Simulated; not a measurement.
# F5CrCs2, PBE +U: a self-consistent calculation at fixed positions

Program: an electronic-structure code (development build), plane waves with its own PAW datasets. The cell is a crystal's, with a point defect. It was generated, and needn't be a real material.

## Input

Lengths are in Å, energies in eV and positions fractional. Keys for the starting density, mixing and convergence are left out.

```yaml
crystal:
  lattice:
    - [-0.127528, 4.213558, 4.511165]
    - [4.132713, -0.036576, 4.420213]
    - [4.383023, 4.372916, -0.286886]
  atoms:
    - { symbol: F, position: [0.788418, 0.177587, 0.203318] }
    - { symbol: F, position: [0.19888, 0.756903, 0.229673] }
    - { symbol: F, position: [0.210929, 0.751383, 0.83905] }
    - { symbol: F, position: [0.796748, 0.172544, 0.81955] }
    - { symbol: F, position: [0.185189, 0.199447, 0.81524] }
    - { symbol: Cr, position: [0.033488, 0.976345, 0.029347], spin: 3, spin_axis: [-0.92186, -0.32299, 0.21413] }
    - { symbol: Cs, position: [0.243231, 0.224511, 0.256756] }
    - { symbol: Cs, position: [0.761438, 0.788305, 0.749988] }
kpoints:
  mp_grid: { grid: [4, 4, 4], shift: [0.5, 0.5, 0.0] }
magnetization:
  noncollinear: true
  spin_orbit: false
scf:
  occupations: { method: gaussian, width: 0.0103 }
hamiltonian:
  pseudopotentials: { kind: paw }
  xc: pbe
  hubbard:
    projectors: all-electron-ortho-atomic
    sites: [{ species: Cr, l: d, u_eff: 3.84 }]
basis:
  ecutwfc: 420
```

## Result

- Free energy: -18764.1995 eV per cell, -2345.5249 eV per atom (its zero depends on the PAW datasets)
- Energy extrapolated to zero smearing: -18764.1995 eV per cell
- Valence electrons: 67
- k-points at the start of the run: 64
- Spin: spinor wavefunctions
- Total spin moment of the cell: about (-2.8, -1.0, 0.6) μB

Electrons near each atom are the smooth valence density's integral over a sphere (radii in Å: F 0.96, Cr 1.40, Cs 1.40). The spheres may overlap, only waves up to 11 Å⁻¹ are summed, and the values aren't ionic charges. The spin moments are the program's own, under a smooth weight round each atom that overlaps its neighbours', so an atom can show some of a neighbour's spin and they needn't add up to the total.

| Atom | Electrons | Spin moment (x, y, z), μB |
|---|---|---|
| F 1 | 6.84 | -0.35, -0.12, 0.08 |
| F 2 | 6.89 | -0.40, -0.14, 0.09 |
| F 3 | 6.77 | -0.24, -0.09, 0.06 |
| F 4 | 6.74 | -0.14, -0.05, 0.03 |
| F 5 | 6.77 | -0.25, -0.09, 0.06 |
| Cr 6 | 16.47 | -2.30, -0.81, 0.54 |
| Cs 7 | 6.70 | 0.00, 0.00, 0.00 |
| Cs 8 | 6.71 | 0.00, 0.00, 0.00 |

Eigenvalues of the Hubbard occupation matrices (spin and orbital together):

- Cr 6 3d: 0.11 0.12 0.14 0.19 0.23 0.25 0.29 0.97 0.97 0.98

Long-wave Fourier components of the smooth valence density, as the integral over the cell of the density times exp(-iG·r), in electrons:

| h k l | d, Å | Re | Im |
|---|---|---|---|
| 0 0 1 | 5.352 | 23.1 | 2.89 |
| 1 0 0 | 5.101 | 21.8 | -8.43 |
| 0 1 0 | 4.967 | 22.0 | -3.33 |
| 1 1 1 | 4.922 | 19.9 | -7.96 |
| 1 1 0 | 4.593 | 21.2 | 1.50 |
| 0 1 1 | 4.309 | 9.87 | -0.43 |
| 1 0 1 | 4.307 | 8.19 | -4.00 |
| 1 0 -1 | 3.283 | 15.3 | -3.72 |
| 0 1 -1 | 3.210 | 13.0 | -0.44 |
| 1 1 2 | 3.086 | 3.53 | -4.00 |
| 2 1 1 | 3.078 | 12.3 | -8.21 |
| 1 2 1 | 3.019 | 12.4 | -4.28 |
| 1 -1 0 | 3.008 | 1.40 | 1.50 |
| 1 1 -1 | 2.847 | 12.2 | 5.93 |

This state isn't known to be the ground state.
